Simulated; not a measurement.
# TiS2, r2SCAN: a self-consistent calculation at fixed positions

Program: an electronic-structure code (development build), plane waves with its own PAW datasets. The cell is a known structure type with other elements put in, at an estimated volume. It was generated, and needn't be a real material.

## Input

Lengths are in Å, energies in eV and positions fractional. Keys for the starting density, mixing and convergence are left out.

```yaml
crystal:
  lattice:
    - [0.0, 3.047648, 3.047648]
    - [3.047648, 0.0, 3.047648]
    - [3.047648, 3.047648, 0.0]
  atoms:
    - { symbol: Ti, position: [0.0, 0.0, 0.0] }
    - { symbol: S, position: [0.25, 0.25, 0.25] }
    - { symbol: S, position: [0.75, 0.75, 0.75] }
kpoints:
  mp_grid: { grid: [5, 5, 5], shift: [0.0, 0.0, 0.0] }
magnetization:
  spin_polarized: false
scf:
  occupations: { method: fermi_dirac }
  lower_state_search: "off"
hamiltonian:
  pseudopotentials: { kind: paw }
  xc: r2scan
basis:
  ecutwfc: 500
```

## Result

- Free energy: -4319.0298 eV per cell, -1439.6766 eV per atom (its zero depends on the PAW datasets)
- Energy extrapolated to zero smearing: -4318.9981 eV per cell
- Valence electrons: 24
- k-points at the start of the run: 10
- Spin: not polarised

Electrons near each atom are the smooth valence density's integral over a sphere (radii in Å: Ti 1.40, S 1.32). The spheres may overlap, only waves up to 11 Å⁻¹ are summed, and the values aren't ionic charges.

| Atom | Electrons |
|---|---|
| Ti 1 | 10.63 |
| S 2 | 5.34 |
| S 3 | 5.34 |

Long-wave Fourier components of the smooth valence density, as the integral over the cell of the density times exp(-iG·r), in electrons:

| h k l | d, Å | Re | Im |
|---|---|---|---|
| 0 1 0 | 3.519 | 8.03 | 0.00 |
| 1 0 0 | 3.519 | 8.03 | 0.00 |
| 0 0 1 | 3.519 | 8.03 | 0.00 |
| 1 1 1 | 3.519 | 8.03 | 0.00 |
| 0 1 1 | 3.048 | 1.82 | 0.00 |
| 1 0 1 | 3.048 | 1.82 | 0.00 |
| 1 1 0 | 3.048 | 1.82 | 0.00 |
| 1 -1 0 | 2.155 | 7.48 | 0.00 |
| 0 1 -1 | 2.155 | 7.48 | 0.00 |
| 1 0 -1 | 2.155 | 7.48 | 0.00 |
| 1 2 1 | 2.155 | 7.48 | 0.00 |
| 2 1 1 | 2.155 | 7.48 | 0.00 |
| 1 1 2 | 2.155 | 7.48 | 0.00 |
| 1 -1 1 | 1.838 | 4.19 | 0.00 |

This state isn't known to be the ground state.
